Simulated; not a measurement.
# Ni2Ti2O6, r2SCAN +U: a self-consistent calculation at fixed positions

Program: an electronic-structure code (development build), plane waves with its own PAW datasets. The cell is strained, with displaced atoms. It was generated, and needn't be a real material.

## Input

Lengths are in Å, energies in eV and positions fractional. Keys for the starting density, mixing and convergence are left out.

```yaml
crystal:
  lattice:
    - [2.380855, -1.647768, -4.197102]
    - [0.044916, 2.85374, -4.160843]
    - [3.12028, 1.672281, 4.155073]
  atoms:
    - { symbol: Ni, position: [0.330057, 0.33207, 0.040461], spin: 2.0 }
    - { symbol: Ni, position: [0.688434, 0.610484, 0.957647], spin: -2.0 }
    - { symbol: Ti, position: [0.130415, 0.182073, 0.430397], spin: 1.0 }
    - { symbol: Ti, position: [0.855909, 0.839846, 0.547807], spin: -1.0 }
    - { symbol: O, position: [0.523235, 0.944228, 0.718916] }
    - { symbol: O, position: [0.237428, 0.564906, 0.760494] }
    - { symbol: O, position: [0.944453, 0.264323, 0.767538] }
    - { symbol: O, position: [0.428365, 0.061571, 0.228422] }
    - { symbol: O, position: [0.733202, 0.420914, 0.185806] }
    - { symbol: O, position: [0.067623, 0.778564, 0.266556] }
kpoints:
  mp_grid: { grid: [4, 4, 4], shift: [0.5, 0.5, 0.0] }
magnetization:
  spin_polarized: true
scf:
  occupations: { method: fermi_dirac, width: 0.0836 }
hamiltonian:
  pseudopotentials: { kind: paw }
  xc: r2scan
  hubbard:
    projectors: all-electron-ortho-atomic
    sites:
      - { species: Ni, l: d, u_eff: 2.93 }
      - { species: Ti, l: d, u_eff: 4.51 }
    double_counting: amf
basis:
  ecutwfc: 500
```

## Result

- Free energy: -20119.7832 eV per cell, -2011.9783 eV per atom (its zero depends on the PAW datasets)
- Energy extrapolated to zero smearing: -20119.7831 eV per cell
- Valence electrons: 96
- k-points at the start of the run: 32
- Spin: collinear
- Total spin moment of the cell: about 0.0 μB

Electrons near each atom are the smooth valence density's integral over a sphere (radii in Å: Ni 1.38, Ti 1.40, O 0.95). The spheres may overlap, only waves up to 11 Å⁻¹ are summed, and the values aren't ionic charges. The spin moments are the program's own, from other spheres that don't overlap.

| Atom | Electrons | Spin moment, μB |
|---|---|---|
| Ni 1 | 18.08 | 1.58 |
| Ni 2 | 18.31 | -1.55 |
| Ti 3 | 11.51 | -0.02 |
| Ti 4 | 11.20 | 0.04 |
| O 5 | 5.71 | 0.01 |
| O 6 | 5.74 | -0.01 |
| O 7 | 5.81 | 0.00 |
| O 8 | 5.78 | 0.00 |
| O 9 | 5.82 | -0.01 |
| O 10 | 5.74 | -0.01 |

Long-wave Fourier components of the smooth valence density, as the integral over the cell of the density times exp(-iG·r), in electrons:

| h k l | d, Å | Re | Im |
|---|---|---|---|
| 0 0 1 | 4.648 | 15.1 | -0.63 |
| 1 0 0 | 4.209 | -1.98 | -0.67 |
| 0 1 0 | 4.187 | -9.92 | -4.73 |
| 1 1 -1 | 4.172 | -7.20 | -3.01 |
| 1 1 0 | 3.741 | -19.3 | -2.81 |
| 1 0 -1 | 3.731 | -13.5 | 1.47 |
| 0 1 -1 | 3.677 | -18.7 | -2.47 |
| 0 1 1 | 2.745 | -30.9 | -7.58 |
| 1 0 1 | 2.735 | -25.4 | 1.52 |
| 1 1 -2 | 2.712 | -27.5 | -2.18 |
| 2 1 -1 | 2.549 | 27.0 | 0.95 |
| 1 -1 0 | 2.535 | 23.0 | -5.79 |
| 1 2 -1 | 2.522 | 22.4 | 6.06 |
| 1 1 1 | 2.370 | -2.24 | -3.91 |

This state isn't known to be the ground state.
